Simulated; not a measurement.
# HSr2W6Co, r2SCAN: a self-consistent calculation at fixed positions

Program: an electronic-structure code (development build), plane waves with its own PAW datasets. The cell is a known structure type with other elements put in, at an estimated volume. It was generated, and needn't be a real material.

## Input

Lengths are in Å, energies in eV and positions fractional. Keys for the starting density, mixing and convergence are left out.

```yaml
crystal:
  lattice:
    - [0.0, 4.302815, 4.302815]
    - [4.302815, 0.0, 4.302815]
    - [4.302815, 4.302815, 0.0]
  atoms:
    - { symbol: H, position: [0.0, 0.0, 0.0] }
    - { symbol: Sr, position: [0.25, 0.25, 0.25] }
    - { symbol: Sr, position: [0.75, 0.75, 0.75] }
    - { symbol: W, position: [0.75, 0.25, 0.25] }
    - { symbol: W, position: [0.25, 0.75, 0.25] }
    - { symbol: W, position: [0.25, 0.75, 0.75] }
    - { symbol: W, position: [0.75, 0.25, 0.75] }
    - { symbol: W, position: [0.25, 0.25, 0.75] }
    - { symbol: W, position: [0.75, 0.75, 0.25] }
    - { symbol: Co, position: [0.5, 0.5, 0.5] }
kpoints:
  mp_grid: { grid: [4, 4, 4], shift: [0.0, 0.0, 0.0] }
magnetization:
  spin_polarized: false
scf:
  occupations: { method: methfessel_paxton, width: 0.0631 }
  lower_state_search: "off"
hamiltonian:
  pseudopotentials: { kind: paw }
  xc: r2scan
basis:
  ecutwfc: 500
```

## Result

- Free energy: -74623.2309 eV per cell, -7462.3231 eV per atom (its zero depends on the PAW datasets)
- Energy extrapolated to zero smearing: -74623.2289 eV per cell
- Valence electrons: 122
- k-points at the start of the run: 8
- Spin: not polarised

Electrons near each atom are the smooth valence density's integral over a sphere (radii in Å: H 0.66, Sr 1.40, W 1.40, Co 1.39). The spheres may overlap, only waves up to 11 Å⁻¹ are summed, and the values aren't ionic charges.

| Atom | Electrons |
|---|---|
| H 1 | 0.66 |
| Sr 2 | 8.56 |
| Sr 3 | 8.56 |
| W 4 | 12.63 |
| W 5 | 12.63 |
| W 6 | 12.63 |
| W 7 | 12.63 |
| W 8 | 12.63 |
| W 9 | 12.63 |
| Co 10 | 19.49 |

Long-wave Fourier components of the smooth valence density, as its integral over the cell times exp(-iG·r), in electrons:

| h k l | d, Å | Re | Im |
|---|---|---|---|
| 0 0 1 | 4.968 | -14.2 | 0.00 |
| 0 1 0 | 4.968 | -14.2 | 0.00 |
| 1 0 0 | 4.968 | -14.2 | 0.00 |
| 1 1 1 | 4.968 | -14.2 | 0.00 |
| 0 1 1 | 4.303 | 22.1 | 0.00 |
| 1 0 1 | 4.303 | 22.1 | 0.00 |
| 1 1 0 | 4.303 | 22.1 | 0.00 |
| 0 1 -1 | 3.042 | 8.00 | 0.00 |
| 1 0 -1 | 3.042 | 8.00 | 0.00 |
| 1 1 2 | 3.042 | 8.00 | 0.00 |
| 1 2 1 | 3.042 | 8.00 | 0.00 |
| 1 -1 0 | 3.042 | 8.00 | 0.00 |
| 2 1 1 | 3.042 | 8.00 | 0.00 |
| 0 1 2 | 2.595 | -11.2 | 0.00 |

This state isn't known to be the ground state.
